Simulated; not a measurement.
# Cr2Pb4O10, PBE: a self-consistent calculation at fixed positions

Program: an electronic-structure code (development build), plane waves with its own PAW datasets. The cell is strained, with displaced atoms. It was generated, and needn't be a real material.

## Input

Lengths are in Å, energies in eV and positions fractional. Keys for the starting density, mixing and convergence are left out.

```yaml
crystal:
  lattice:
    - [-0.001066, 5.649731, -0.005853]
    - [6.924929, -2.826181, -0.005793]
    - [3.016016, 0.006084, -6.39952]
  atoms:
    - { symbol: Cr, position: [0.174133, 0.341896, 0.34719] }
    - { symbol: Cr, position: [0.823804, 0.657063, 0.649507] }
    - { symbol: Pb, position: [0.533104, 0.044634, 0.736992] }
    - { symbol: Pb, position: [0.469465, 0.946884, 0.275491] }
    - { symbol: O, position: [0.394711, 0.330429, 0.223214] }
    - { symbol: O, position: [0.080066, 0.666661, 0.776267] }
    - { symbol: O, position: [0.597044, 0.670099, 0.782545] }
    - { symbol: O, position: [0.917537, 0.328878, 0.223768] }
    - { symbol: O, position: [0.29097, 0.566281, 0.364788] }
    - { symbol: O, position: [0.718198, 0.427687, 0.64056] }
    - { symbol: O, position: [0.244127, 0.997556, 0.001127] }
    - { symbol: O, position: [0.749895, 0.002599, 0.99229] }
    - { symbol: Pb, position: [0.151693, 0.287935, 0.887156] }
    - { symbol: Pb, position: [0.8589, 0.712047, 0.112864] }
    - { symbol: O, position: [0.075089, 0.149665, 0.580134] }
    - { symbol: O, position: [0.91934, 0.851125, 0.426796] }
kpoints:
  mp_grid: { grid: [4, 3, 3], shift: [0.0, 0.5, 0.0] }
magnetization:
  spin_polarized: false
scf:
  occupations: { method: fermi_dirac }
  lower_state_search: "off"
hamiltonian:
  pseudopotentials: { kind: paw }
  xc: pbe
basis:
  ecutwfc: 420
```

## Result

- Free energy: -60054.7934 eV per cell, -3753.4246 eV per atom (its zero depends on the PAW datasets)
- Energy extrapolated to zero smearing: -60054.7934 eV per cell
- Valence electrons: 144
- k-points at the start of the run: 19
- Spin: not polarised

Electrons near each atom are the smooth valence density's integral over a sphere (radii in Å: Cr 1.40, Pb 1.40, O 0.95). The spheres may overlap, only waves up to 11 Å⁻¹ are summed, and the values aren't ionic charges.

| Atom | Electrons |
|---|---|
| Cr 1 | 17.37 |
| Cr 2 | 17.16 |
| Pb 3 | 11.94 |
| Pb 4 | 11.86 |
| O 5 | 5.77 |
| O 6 | 5.62 |
| O 7 | 5.68 |
| O 8 | 5.64 |
| O 9 | 5.75 |
| O 10 | 5.73 |
| O 11 | 5.68 |
| O 12 | 5.68 |
| Pb 13 | 11.85 |
| Pb 14 | 11.85 |
| O 15 | 5.71 |
| O 16 | 5.77 |

Long-wave Fourier components of the smooth valence density, as its integral over the cell times exp(-iG·r), in electrons:

| h k l | d, Å | Re | Im |
|---|---|---|---|
| 0 0 1 | 6.396 | -1.56 | 0.55 |
| 0 1 0 | 6.260 | -0.04 | 0.24 |
| 0 1 1 | 5.912 | 4.23 | 0.23 |
| 1 -1 0 | 5.152 | 12.0 | 0.98 |
| 1 0 0 | 5.147 | 10.7 | -0.10 |
| 1 0 1 | 4.411 | -17.3 | -0.65 |
| 1 -1 -1 | 4.404 | -15.4 | -0.23 |
| 0 1 -1 | 3.744 | 17.9 | -0.71 |
| 1 -1 1 | 3.709 | 12.0 | -0.76 |
| 1 0 -1 | 3.702 | 14.4 | -0.13 |
| 0 1 2 | 3.522 | 25.5 | 1.83 |
| 1 1 1 | 3.510 | 4.39 | 0.41 |
| 1 -2 -1 | 3.510 | 5.79 | -0.43 |
| 0 2 1 | 3.454 | 32.4 | 0.33 |

This state isn't known to be the ground state.
